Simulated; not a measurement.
# V10Ge6, PBE +U: a self-consistent calculation at fixed positions

Program: an electronic-structure code (development build), plane waves with its own PAW datasets. The cell matches entry 1538280 of the Crystallography Open Database, at 1.048 times its volume per atom.

## Input

Lengths are in Å, energies in eV and positions fractional. Keys for the starting density, mixing and convergence are left out.

```yaml
crystal:
  lattice:
    - [7.39076972, 0.0, 0.0]
    - [-3.69538486, 6.40059752, 0.0]
    - [0.0, 0.0, 5.04059229]
  atoms:
    - { symbol: V, position: [0.3333, 0.6667, 0.0], spin: -2.0 }
    - { symbol: V, position: [0.6666, 0.3333, 0.5], spin: 2.0 }
    - { symbol: V, position: [0.6667, 0.3333, 0.0], spin: 2.0 }
    - { symbol: V, position: [0.3334, 0.6667, 0.5], spin: 2.0 }
    - { symbol: Ge, position: [0.61, 0.0, 0.25] }
    - { symbol: Ge, position: [0.61, 0.61, 0.75] }
    - { symbol: Ge, position: [0.0, 0.61, 0.25] }
    - { symbol: Ge, position: [0.39, 0.0, 0.75] }
    - { symbol: Ge, position: [0.39, 0.39, 0.25] }
    - { symbol: Ge, position: [0.0, 0.39, 0.75] }
    - { symbol: V, position: [0.25, 0.0, 0.25], spin: 2.0 }
    - { symbol: V, position: [0.25, 0.25, 0.75], spin: 2.0 }
    - { symbol: V, position: [0.0, 0.25, 0.25], spin: 2.0 }
    - { symbol: V, position: [0.75, 0.0, 0.75], spin: -2.0 }
    - { symbol: V, position: [0.75, 0.75, 0.25], spin: 2.0 }
    - { symbol: V, position: [0.0, 0.75, 0.75], spin: 2.0 }
kpoints:
  mp_grid: { grid: [3, 3, 4], shift: [0.0, 0.0, 0.0] }
magnetization:
  spin_polarized: true
scf:
  occupations: { method: fermi_dirac }
hamiltonian:
  pseudopotentials: { kind: paw }
  xc: pbe
  hubbard:
    projectors: all-electron-ortho-atomic
    sites: [{ species: V, l: d, u_eff: 6.39 }]
basis:
  ecutwfc: 420
```

## Result

- Free energy: -54851.2729 eV per cell, -3428.2046 eV per atom (its zero depends on the PAW datasets)
- Energy extrapolated to zero smearing: -54851.2377 eV per cell
- Valence electrons: 214
- k-points at the start of the run: 19
- Spin: collinear

Electrons near each atom are the smooth valence density's integral over a sphere (radii in Å: V 1.40, Ge 1.40). The spheres may overlap, only waves up to 11 Å⁻¹ are summed, and the values aren't ionic charges. The spin moments are the program's own, from other spheres that don't overlap.

| Atom | Electrons | Spin moment, μB |
|---|---|---|
| V 1 | 12.52 | -2.59 |
| V 2 | 12.52 | 2.58 |
| V 3 | 12.52 | -2.58 |
| V 4 | 12.52 | 2.59 |
| Ge 5 | 13.42 | -0.03 |
| Ge 6 | 13.42 | 0.03 |
| Ge 7 | 13.45 | 0.05 |
| Ge 8 | 13.43 | 0.07 |
| Ge 9 | 13.43 | -0.07 |
| Ge 10 | 13.45 | -0.05 |
| V 11 | 12.19 | -2.74 |
| V 12 | 12.19 | 2.74 |
| V 13 | 12.18 | 2.71 |
| V 14 | 12.17 | -2.69 |
| V 15 | 12.17 | 2.69 |
| V 16 | 12.18 | -2.71 |

Long-wave Fourier components of the smooth valence density, as its integral over the cell times exp(-iG·r), in electrons:

| h k l | d, Å | Re | Im |
|---|---|---|---|
| 0 1 0 | 6.401 | -13.8 | -0.03 |
| 1 0 0 | 6.401 | -13.8 | -0.01 |
| 1 -1 0 | 6.401 | -13.8 | -0.03 |
| 0 1 1 | 3.960 | 0.00 | -0.04 |
| 0 1 -1 | 3.960 | -0.02 | 0.01 |
| 1 -1 1 | 3.960 | 0.00 | 0.04 |
| 1 1 0 | 3.695 | -10.0 | 0.00 |
| 1 -2 0 | 3.695 | -9.98 | 0.00 |
| 2 -1 0 | 3.695 | -10.0 | 0.00 |
| 0 2 0 | 3.200 | -7.55 | -0.04 |
| 2 0 0 | 3.200 | -7.47 | -0.01 |
| 2 -2 0 | 3.200 | -7.53 | -0.04 |
| 1 1 1 | 2.980 | 10.4 | 0.01 |
| 1 1 -1 | 2.980 | -10.2 | 0.04 |

This state isn't known to be the ground state.
